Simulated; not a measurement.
# BaAs, a composed functional: a self-consistent calculation at fixed positions

Program: an electronic-structure code (development build), plane waves with its own PAW datasets. The cell is a known structure type with other elements put in, at an estimated volume. It was generated, and needn't be a real material.

## Input

Lengths are in Å, energies in eV and positions fractional. Keys for the starting density, mixing and convergence are left out.

```yaml
crystal:
  lattice:
    - [0.0, 3.146902, 3.146902]
    - [3.146902, 0.0, 3.146902]
    - [3.146902, 3.146902, 0.0]
  atoms:
    - { symbol: Ba, position: [0.0, 0.0, 0.0] }
    - { symbol: As, position: [0.5, 0.5, 0.5] }
kpoints:
  mp_grid: { grid: [5, 5, 5], shift: [0.0, 0.0, 0.0] }
magnetization:
  spin_polarized: false
scf:
  occupations: { method: fermi_dirac }
  lower_state_search: "off"
hamiltonian:
  pseudopotentials: { kind: paw }
  xc: { exchange: { slater: 0.8, pbe: 0.2 }, correlation: lda }
basis:
  ecutwfc: 420
```

## Result

- Free energy: -10625.3548 eV per cell, -5312.6774 eV per atom (its zero depends on the PAW datasets)
- Energy extrapolated to zero smearing: -10625.2996 eV per cell
- Valence electrons: 25
- k-points at the start of the run: 10
- Spin: not polarised

Electrons near each atom are the smooth valence density's integral over a sphere (radii in Å: Ba 1.40, As 1.40). The spheres may overlap, only waves up to 11 Å⁻¹ are summed, and the values aren't ionic charges.

| Atom | Electrons |
|---|---|
| Ba 1 | 7.48 |
| As 2 | 14.05 |

Long-wave Fourier components of the smooth valence density, as its integral over the cell times exp(-iG·r), in electrons:

| h k l | d, Å | Re | Im |
|---|---|---|---|
| 0 0 1 | 3.634 | -6.68 | 0.00 |
| 0 1 0 | 3.634 | -6.68 | 0.00 |
| 1 0 0 | 3.634 | -6.68 | 0.00 |
| 1 1 1 | 3.634 | -6.68 | 0.00 |
| 0 1 1 | 3.147 | 14.2 | 0.00 |
| 1 0 1 | 3.147 | 14.2 | 0.00 |
| 1 1 0 | 3.147 | 14.2 | 0.00 |
| 0 1 -1 | 2.225 | 9.46 | 0.00 |
| 1 0 -1 | 2.225 | 9.46 | 0.00 |
| 1 1 2 | 2.225 | 9.46 | 0.00 |
| 1 2 1 | 2.225 | 9.46 | 0.00 |
| 1 -1 0 | 2.225 | 9.46 | 0.00 |
| 2 1 1 | 2.225 | 9.46 | 0.00 |
| 0 1 2 | 1.898 | -6.01 | 0.00 |

This state isn't known to be the ground state.
